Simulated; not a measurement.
# Be4Li4P4, a composed functional: a self-consistent calculation at fixed positions

Program: an electronic-structure code (development build), plane waves with its own PAW datasets. The cell is a known structure type with other elements put in, at an estimated volume, with no exact symmetry. It was generated, and needn't be a real material.

## Input

Lengths are in Å, energies in eV and positions fractional. Keys for the starting density, mixing and convergence are left out.

```yaml
crystal:
  lattice:
    - [3.5755223, -0.02475404, -5.95792759]
    - [-0.02299912, 3.56369939, 0.00105176]
    - [3.59549092, -0.0212452, 5.96990203]
  atoms:
    - { symbol: Be, position: [0.976165, 0.035314, 0.948686] }
    - { symbol: Be, position: [0.542148, 0.013848, 0.528434] }
    - { symbol: Be, position: [0.256299, 0.446313, 0.206349] }
    - { symbol: Be, position: [0.774155, 0.605692, 0.748442] }
    - { symbol: Li, position: [0.425924, 0.059104, 0.076037] }
    - { symbol: Li, position: [0.898369, 0.082478, 0.568105] }
    - { symbol: Li, position: [0.398438, 0.470715, 0.725416] }
    - { symbol: Li, position: [0.834974, 0.569506, 0.145216] }
    - { symbol: P, position: [0.175587, 0.960319, 0.391664] }
    - { symbol: P, position: [0.611395, 0.925414, 0.858063] }
    - { symbol: P, position: [0.121948, 0.529214, 0.9021] }
    - { symbol: P, position: [0.616442, 0.518082, 0.400071] }
kpoints:
  mp_grid: { grid: [3, 5, 3], shift: [0.0, 0.5, 0.0] }
magnetization:
  spin_polarized: false
scf:
  occupations: { method: fermi_dirac }
  lower_state_search: "off"
hamiltonian:
  pseudopotentials: { kind: paw }
  xc: { exchange: r2scan, correlation: pbe }
basis:
  ecutwfc: 500
```

## Result

- Free energy: -4236.0555 eV per cell, -353.0046 eV per atom (its zero depends on the PAW datasets)
- Energy extrapolated to zero smearing: -4236.0480 eV per cell
- Valence electrons: 40
- k-points at the start of the run: 23
- Spin: not polarised

Electrons near each atom are the smooth valence density's integral over a sphere (radii in Å: Be 1.31, Li 1.40, P 1.39). The spheres may overlap, only waves up to 11 Å⁻¹ are summed, and the values aren't ionic charges.

| Atom | Electrons |
|---|---|
| Be 1 | 2.22 |
| Be 2 | 2.44 |
| Be 3 | 2.38 |
| Be 4 | 2.55 |
| Li 5 | 2.88 |
| Li 6 | 2.97 |
| Li 7 | 3.22 |
| Li 8 | 2.87 |
| P 9 | 4.54 |
| P 10 | 4.96 |
| P 11 | 5.03 |
| P 12 | 4.90 |

Long-wave Fourier components of the smooth valence density, as the integral over the cell of the density times exp(-iG·r), in electrons:

| h k l | d, Å | Re | Im |
|---|---|---|---|
| 0 0 1 | 6.155 | 0.71 | 1.65 |
| 1 0 0 | 6.136 | -2.08 | 0.51 |
| 1 0 -1 | 5.964 | 3.39 | -0.48 |
| 1 0 1 | 3.585 | -0.50 | -1.81 |
| 0 1 0 | 3.563 | -0.36 | 1.29 |
| 1 0 -2 | 3.482 | 0.11 | 0.70 |
| 2 0 -1 | 3.472 | 1.01 | -1.56 |
| 0 1 -1 | 3.098 | -1.30 | 1.03 |
| 1 -1 0 | 3.097 | 1.18 | -0.41 |
| 0 0 2 | 3.077 | 1.24 | 2.11 |
| 0 1 1 | 3.070 | -1.23 | 1.02 |
| 2 0 0 | 3.068 | 0.65 | -0.67 |
| 1 1 0 | 3.067 | -1.42 | -0.18 |
| 1 -1 -1 | 3.060 | 2.24 | 0.42 |

This state isn't known to be the ground state.
